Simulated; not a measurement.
# Si16C15Be, r2SCAN: a self-consistent calculation at fixed positions

Program: an electronic-structure code (development build), plane waves with its own PAW datasets. The cell is a crystal's, with a point defect. It was generated, and needn't be a real material.

## Input

Lengths are in Å, energies in eV and positions fractional. Keys for the starting density, mixing and convergence are left out.

```yaml
crystal:
  lattice:
    - [-4.4109821, 4.4109821, 4.4109821]
    - [4.4109821, -4.4109821, 4.4109821]
    - [4.4109821, 4.4109821, -4.4109821]
  atoms:
    - { symbol: Si, position: [0.0, 0.0, 0.0] }
    - { symbol: Si, position: [0.0, 0.25, 0.75] }
    - { symbol: Si, position: [0.0, 0.5, 0.5] }
    - { symbol: Si, position: [0.0, 0.75, 0.25] }
    - { symbol: Si, position: [0.25, 0.0, 0.75] }
    - { symbol: Si, position: [0.25, 0.25, 0.5] }
    - { symbol: Si, position: [0.25, 0.5, 0.25] }
    - { symbol: Si, position: [0.25, 0.75, 0.0] }
    - { symbol: Si, position: [0.5, 0.0, 0.5] }
    - { symbol: Si, position: [0.5, 0.25, 0.25] }
    - { symbol: Si, position: [0.5, 0.5, 0.0] }
    - { symbol: Si, position: [0.5, 0.75, 0.75] }
    - { symbol: Si, position: [0.75, 0.0, 0.25] }
    - { symbol: Si, position: [0.75, 0.25, 0.0] }
    - { symbol: Si, position: [0.75, 0.5, 0.75] }
    - { symbol: Si, position: [0.75, 0.75, 0.5] }
    - { symbol: C, position: [0.25, 0.25, 0.25] }
    - { symbol: C, position: [0.25, 0.5, 0.0] }
    - { symbol: C, position: [0.25, 0.75, 0.75] }
    - { symbol: C, position: [0.25, 0.0, 0.5] }
    - { symbol: C, position: [0.5, 0.25, 0.0] }
    - { symbol: C, position: [0.5, 0.5, 0.75] }
    - { symbol: C, position: [0.5, 0.75, 0.5] }
    - { symbol: C, position: [0.5, 0.0, 0.25] }
    - { symbol: C, position: [0.75, 0.25, 0.75] }
    - { symbol: C, position: [0.75, 0.5, 0.5] }
    - { symbol: C, position: [0.75, 0.75, 0.25] }
    - { symbol: C, position: [0.75, 0.0, 0.0] }
    - { symbol: C, position: [0.0, 0.25, 0.5] }
    - { symbol: C, position: [0.0, 0.5, 0.25] }
    - { symbol: C, position: [0.0, 0.75, 0.0] }
    - { symbol: Be, position: [0.0, 0.0, 0.75], spin: 2.0 }
kpoints:
  mp_grid: { grid: [3, 3, 3], shift: [0.5, 0.5, 0.5] }
magnetization:
  spin_polarized: true
scf:
  occupations: { method: gaussian, width: 0.0416 }
hamiltonian:
  pseudopotentials: { kind: paw }
  xc: r2scan
basis:
  ecutwfc: 500
```

## Result

- Free energy: -14096.2088 eV per cell, -440.5065 eV per atom (its zero depends on the PAW datasets)
- Energy extrapolated to zero smearing: -14096.2057 eV per cell
- Valence electrons: 126
- k-points at the start of the run: 4
- Spin: collinear
- Total spin moment of the cell: about -1.7 μB

Electrons near each atom are the smooth valence density's integral over a sphere (radii in Å: Si 1.40, C 1.06, Be 1.31). The spheres may overlap, only waves up to 11 Å⁻¹ are summed, and the values aren't ionic charges. The spin moments are the program's own, from other spheres that don't overlap.

| Atom | Electrons | Spin moment, μB |
|---|---|---|
| Si 1 | 4.30 | -0.04 |
| Si 2 | 4.30 | -0.04 |
| Si 3 | 4.37 | 0.00 |
| Si 4 | 4.37 | 0.00 |
| Si 5 | 4.30 | -0.04 |
| Si 6 | 4.37 | 0.00 |
| Si 7 | 4.37 | 0.00 |
| Si 8 | 4.37 | 0.00 |
| Si 9 | 4.37 | 0.00 |
| Si 10 | 4.37 | 0.00 |
| Si 11 | 4.37 | 0.00 |
| Si 12 | 4.37 | 0.00 |
| Si 13 | 4.37 | 0.00 |
| Si 14 | 4.37 | 0.00 |
| Si 15 | 4.37 | 0.00 |
| Si 16 | 4.30 | -0.04 |
| C 17 | 4.20 | -0.04 |
| C 18 | 4.20 | -0.04 |
| C 19 | 4.20 | -0.04 |
| C 20 | 4.20 | -0.04 |
| C 21 | 4.20 | -0.04 |
| C 22 | 4.21 | -0.02 |
| C 23 | 4.20 | -0.04 |
| C 24 | 4.21 | -0.02 |
| C 25 | 4.20 | -0.04 |
| C 26 | 4.20 | -0.04 |
| C 27 | 4.20 | -0.04 |
| C 28 | 4.20 | -0.04 |
| C 29 | 4.20 | -0.04 |
| C 30 | 4.21 | -0.02 |
| C 31 | 4.20 | -0.04 |
| Be 32 | 3.45 | -0.20 |

Long-wave Fourier components of the smooth valence density, as its integral over the cell times exp(-iG·r), in electrons:

| h k l | d, Å | Re | Im |
|---|---|---|---|
| 0 0 1 | 6.238 | 0.00 | -1.85 |
| 0 1 0 | 6.238 | -1.85 | 0.00 |
| 0 1 -1 | 6.238 | 0.00 | 1.85 |
| 1 0 0 | 6.238 | -1.85 | 0.00 |
| 1 0 -1 | 6.238 | 0.00 | 1.85 |
| 1 -1 0 | 6.238 | -1.85 | 0.00 |
| 1 1 -1 | 4.411 | 0.00 | 1.78 |
| 1 -1 1 | 4.411 | 0.00 | -1.78 |
| 1 -1 -1 | 4.411 | 0.00 | 1.78 |
| 0 2 -1 | 3.602 | 0.02 | 1.73 |
| 1 1 0 | 3.602 | -1.73 | -0.02 |
| 1 1 -2 | 3.602 | 1.73 | 0.02 |
| 2 0 -1 | 3.602 | 0.02 | 1.73 |
| 0 1 1 | 3.602 | 0.02 | -1.73 |

This state isn't known to be the ground state.
